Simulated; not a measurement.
# N6Sc4Si2, r2SCAN: a self-consistent calculation at fixed positions

Program: an electronic-structure code (development build), plane waves with its own PAW datasets. The cell is a known structure type with other elements put in, then strained and with its atoms displaced. It was generated, and needn't be a real material.

## Input

Lengths are in Å, energies in eV and positions fractional. Keys for the starting density, mixing and convergence are left out.

```yaml
crystal:
  lattice:
    - [0.154856, 5.944802, 0.133049]
    - [4.971598, -2.838068, -0.183838]
    - [0.117188, -0.115293, -5.122526]
  atoms:
    - { symbol: "N", position: [0.453195, 0.263796, 0.536954] }
    - { symbol: "N", position: [0.521959, 0.714408, 0.069191] }
    - { symbol: "N", position: [0.184202, 0.721396, 0.550533] }
    - { symbol: "N", position: [0.817917, 0.281595, 0.053657] }
    - { symbol: "N", position: [0.0984, 0.022479, 0.142037] }
    - { symbol: "N", position: [0.916102, 0.997296, 0.634538] }
    - { symbol: Sc, position: [0.480506, 0.318781, 0.995571] }
    - { symbol: Sc, position: [0.53762, 0.720424, 0.501152] }
    - { symbol: Sc, position: [0.165066, 0.676194, 0.984571] }
    - { symbol: Sc, position: [0.811403, 0.325826, 0.514595] }
    - { symbol: Si, position: [0.16622, 0.975465, 0.453191] }
    - { symbol: Si, position: [0.814741, 0.987347, 0.933038] }
kpoints:
  mp_grid: { grid: [4, 4, 4], shift: [0.0, 0.0, 0.0] }
magnetization:
  spin_polarized: false
scf:
  occupations: { method: fermi_dirac, width: 0.0216 }
  lower_state_search: "off"
hamiltonian:
  pseudopotentials: { kind: paw }
  xc: r2scan
basis:
  ecutwfc: 500
```

## Result

- Free energy: -12165.3141 eV per cell, -1013.7762 eV per atom (its zero depends on the PAW datasets)
- Energy extrapolated to zero smearing: -12165.3096 eV per cell
- Valence electrons: 82
- k-points at the start of the run: 36
- Spin: not polarised

Electrons near each atom are the smooth valence density's integral over a sphere (radii in Å: N 1.02, Sc 1.40, Si 1.40). The spheres may overlap, only waves up to 11 Å⁻¹ are summed, and the values aren't ionic charges.

| Atom | Electrons |
|---|---|
| N 1 | 5.02 |
| N 2 | 5.02 |
| N 3 | 5.23 |
| N 4 | 4.97 |
| N 5 | 5.18 |
| N 6 | 5.23 |
| Sc 7 | 9.74 |
| Sc 8 | 9.80 |
| Sc 9 | 9.77 |
| Sc 10 | 9.85 |
| Si 11 | 6.17 |
| Si 12 | 5.23 |

Long-wave Fourier components of the smooth valence density, as its integral over the cell times exp(-iG·r), in electrons:

| h k l | d, Å | Re | Im |
|---|---|---|---|
| 1 0 0 | 5.239 | -4.79 | 0.63 |
| 0 0 1 | 5.114 | -0.66 | 1.17 |
| 0 1 0 | 5.040 | -2.42 | 0.55 |
| 1 -1 0 | 4.996 | -4.76 | -0.85 |
| 1 -1 -1 | 3.692 | 1.39 | -2.25 |
| 1 0 -1 | 3.690 | 2.06 | -8.38 |
| 0 1 1 | 3.679 | -2.76 | -1.72 |
| 1 0 1 | 3.630 | -0.91 | -6.05 |
| 0 1 -1 | 3.507 | -1.95 | -1.07 |
| 1 -1 1 | 3.466 | 0.22 | -5.27 |
| 1 1 0 | 2.994 | 21.2 | -0.40 |
| 2 -1 0 | 2.967 | -19.1 | -1.35 |
| 1 -2 0 | 2.858 | 26.4 | 2.19 |
| 2 -1 -1 | 2.620 | 6.83 | 6.66 |

This state isn't known to be the ground state.
